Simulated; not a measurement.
# TiTe, LDA +U: a self-consistent calculation at fixed positions

Program: an electronic-structure code (development build), plane waves with its own PAW datasets. The cell is a known structure type with other elements put in, at an estimated volume. It was generated, and needn't be a real material.

## Input

Lengths are in Å, energies in eV and positions fractional. Keys for the starting density, mixing and convergence are left out.

```yaml
crystal:
  lattice:
    - [0.0, 2.99959392, 2.99959392]
    - [2.99959392, 0.0, 2.99959392]
    - [2.99959392, 2.99959392, 0.0]
  atoms:
    - { symbol: Ti, position: [0.0, 0.0, 0.0], spin: 2.0 }
    - { symbol: Te, position: [0.5, 0.5, 0.5] }
kpoints:
  mp_grid: { grid: [5, 5, 5], shift: [0.0, 0.0, 0.0] }
magnetization:
  spin_polarized: true
scf:
  occupations: { method: fermi_dirac, width: 0.0522 }
hamiltonian:
  pseudopotentials: { kind: paw }
  xc: lda
  hubbard:
    projectors: all-electron-ortho-atomic
    sites: [{ species: Ti, l: d, u_eff: 6.32 }]
basis:
  ecutwfc: 420
```

## Result

- Free energy: -9275.1948 eV per cell, -4637.5974 eV per atom (its zero depends on the PAW datasets)
- Energy extrapolated to zero smearing: -9275.1948 eV per cell
- Valence electrons: 28
- k-points at the start of the run: 63 (the crystal's symmetry wasn't imposed)
- Spin: collinear
- Total spin moment of the cell: about 2.0 μB

Electrons near each atom are the smooth valence density's integral over a sphere (radii in Å: Ti 1.40, Te 1.40). The spheres may overlap, only waves up to 11 Å⁻¹ are summed, and the values aren't ionic charges. The spin moments are the program's own, from other spheres that don't overlap.

| Atom | Electrons | Spin moment, μB |
|---|---|---|
| Ti 1 | 10.50 | 1.75 |
| Te 2 | 14.31 | -0.03 |

Eigenvalues of the Hubbard occupation matrices (spin up; spin down):

- Ti 1 3d: 0.03 0.13 0.13 0.99 0.99; 0.02 0.02 0.02 0.10 0.10

Long-wave Fourier components of the smooth valence density, as its integral over the cell times exp(-iG·r), in electrons:

| h k l | d, Å | Re | Im |
|---|---|---|---|
| 0 0 1 | 3.464 | -2.62 | 0.00 |
| 0 1 0 | 3.464 | -2.57 | 0.00 |
| 1 0 0 | 3.464 | -2.62 | 0.00 |
| 1 1 1 | 3.464 | -2.62 | 0.00 |
| 0 1 1 | 3.000 | 16.7 | 0.00 |
| 1 0 1 | 3.000 | 16.7 | 0.00 |
| 1 1 0 | 3.000 | 16.7 | 0.00 |
| 0 1 -1 | 2.121 | 11.8 | 0.00 |
| 1 0 -1 | 2.121 | 11.6 | 0.00 |
| 1 1 2 | 2.121 | 11.6 | 0.00 |
| 1 -1 0 | 2.121 | 11.8 | 0.00 |
| 1 2 1 | 2.121 | 11.8 | 0.00 |
| 2 1 1 | 2.121 | 11.6 | 0.00 |
| 1 1 -1 | 1.809 | -0.82 | 0.00 |

This state isn't known to be the ground state.
